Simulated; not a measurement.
# Co3TbB2, r2SCAN: a self-consistent calculation at fixed positions

Program: an electronic-structure code (development build), plane waves with its own PAW datasets. The cell is a known structure type with other elements put in, at an estimated volume. It was generated, and needn't be a real material.

## Input

Lengths are in Å, energies in eV and positions fractional. Keys for the starting density, mixing and convergence are left out.

```yaml
crystal:
  lattice:
    - [3.977394, 6.889046, 0.0]
    - [-3.977394, 6.889046, 0.0]
    - [0.0, 0.0, 3.667344]
  atoms:
    - { symbol: Co, position: [0.5, 0.5, 0.5] }
    - { symbol: Co, position: [0.5, 0.0, 0.5] }
    - { symbol: Co, position: [0.0, 0.5, 0.5] }
    - { symbol: Tb, position: [0.0, 0.0, 0.0] }
    - { symbol: B, position: [0.3333, 0.3334, 0.0] }
    - { symbol: B, position: [0.6666, 0.6667, 0.0] }
kpoints:
  mp_grid: { grid: [3, 3, 5], shift: [0.0, 0.0, 0.0] }
magnetization:
  spin_polarized: false
scf:
  occupations: { method: cold, width: 0.1164 }
hamiltonian:
  pseudopotentials: { kind: paw }
  xc: r2scan
basis:
  ecutwfc: 500
```

## Result

- Free energy: -25637.9256 eV per cell, -4272.9876 eV per atom (its zero depends on the PAW datasets)
- Energy extrapolated to zero smearing: -25637.9203 eV per cell
- Valence electrons: 76
- k-points at the start of the run: 23 (the crystal's symmetry wasn't imposed)
- Spin: not polarised

Electrons near each atom are the smooth valence density's integral over a sphere (radii in Å: Co 1.39, Tb 1.40, B 1.15). The spheres may overlap, only waves up to 11 Å⁻¹ are summed, and the values aren't ionic charges.

| Atom | Electrons |
|---|---|
| Co 1 | 15.75 |
| Co 2 | 15.75 |
| Co 3 | 15.75 |
| Tb 4 | 16.63 |
| B 5 | 1.92 |
| B 6 | 1.92 |

Long-wave Fourier components of the smooth valence density, as its integral over the cell times exp(-iG·r), in electrons:

| h k l | d, Å | Re | Im |
|---|---|---|---|
| 0 1 0 | 6.889 | -1.84 | 0.00 |
| 1 0 0 | 6.889 | -1.84 | 0.00 |
| 1 1 0 | 6.889 | -1.84 | 0.00 |
| 1 -1 0 | 3.977 | 3.23 | 0.00 |
| 1 2 0 | 3.977 | 3.23 | 0.00 |
| 2 1 0 | 3.977 | 3.23 | 0.00 |
| 0 0 1 | 3.667 | -24.7 | 0.00 |
| 0 2 0 | 3.445 | 51.3 | 0.00 |
| 2 0 0 | 3.445 | 51.3 | 0.00 |
| 2 2 0 | 3.445 | 51.3 | 0.00 |
| 0 1 1 | 3.237 | 23.7 | 0.00 |
| 0 1 -1 | 3.237 | 23.7 | 0.00 |
| 1 0 1 | 3.237 | 23.7 | 0.00 |
| 1 0 -1 | 3.237 | 23.7 | 0.00 |

This state isn't known to be the ground state.
